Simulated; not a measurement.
# TlF6Mg, r2SCAN: a self-consistent calculation at fixed positions

Program: an electronic-structure code (development build), plane waves with its own PAW datasets. The cell is a known structure type with other elements put in, then strained and with its atoms displaced. It was generated, and needn't be a real material.

## Input

Lengths are in Å, energies in eV and positions fractional. Keys for the starting density, mixing and convergence are left out.

```yaml
crystal:
  lattice:
    - [5.198378, -0.031493, -0.106821]
    - [-2.626463, 4.475115, -0.149309]
    - [-0.073741, -3.174344, 4.625682]
  atoms:
    - { symbol: Tl, position: [0.01151, 0.04141, 0.00164] }
    - { symbol: F, position: [0.233636, 0.910468, 0.769814] }
    - { symbol: F, position: [0.872486, 0.100085, 0.758166] }
    - { symbol: F, position: [0.651884, 0.522081, 0.759937] }
    - { symbol: F, position: [0.780441, 0.131501, 0.258856] }
    - { symbol: F, position: [0.138113, 0.883648, 0.254722] }
    - { symbol: F, position: [0.337356, 0.500955, 0.227482] }
    - { symbol: Mg, position: [0.505371, 0.007299, 0.493966] }
kpoints:
  mp_grid: { grid: [4, 5, 4], shift: [0.0, 0.0, 0.0] }
magnetization:
  spin_polarized: false
scf:
  occupations: { method: gaussian, width: 0.0153 }
  lower_state_search: "off"
hamiltonian:
  pseudopotentials: { kind: paw }
  xc: r2scan
basis:
  ecutwfc: 500
```

## Result

- Free energy: -18238.8890 eV per cell, -2279.8611 eV per atom (its zero depends on the PAW datasets)
- Energy extrapolated to zero smearing: -18238.8883 eV per cell
- Valence electrons: 65
- k-points at the start of the run: 42
- Spin: not polarised

Electrons near each atom are the smooth valence density's integral over a sphere (radii in Å: Tl 1.40, F 0.96, Mg 1.40). The spheres may overlap, only waves up to 11 Å⁻¹ are summed, and the values aren't ionic charges.

| Atom | Electrons |
|---|---|
| Tl 1 | 13.33 |
| F 2 | 6.82 |
| F 3 | 6.94 |
| F 4 | 6.79 |
| F 5 | 6.79 |
| F 6 | 6.75 |
| F 7 | 6.96 |
| Mg 8 | 9.85 |

Long-wave Fourier components of the smooth valence density, as its integral over the cell times exp(-iG·r), in electrons:

| h k l | d, Å | Re | Im |
|---|---|---|---|
| 0 0 1 | 4.474 | 2.94 | -0.44 |
| 0 1 -1 | 4.339 | 0.86 | -2.46 |
| 1 -1 0 | 4.267 | 2.46 | 1.64 |
| 1 0 0 | 4.130 | 4.28 | -0.97 |
| 1 0 -1 | 3.860 | 22.5 | -1.56 |
| 1 -1 1 | 3.763 | 23.9 | 4.82 |
| 0 1 0 | 3.561 | 21.7 | -2.21 |
| 0 1 -2 | 2.803 | 7.28 | -5.39 |
| 1 -1 -1 | 2.681 | 6.61 | -1.53 |
| 2 -1 0 | 2.597 | -0.63 | 1.43 |
| 1 -2 1 | 2.591 | -1.38 | 3.15 |
| 1 0 1 | 2.582 | 6.00 | -1.88 |
| 1 1 -1 | 2.558 | -0.76 | -1.30 |
| 1 0 -2 | 2.387 | -2.71 | -0.41 |

This state isn't known to be the ground state.
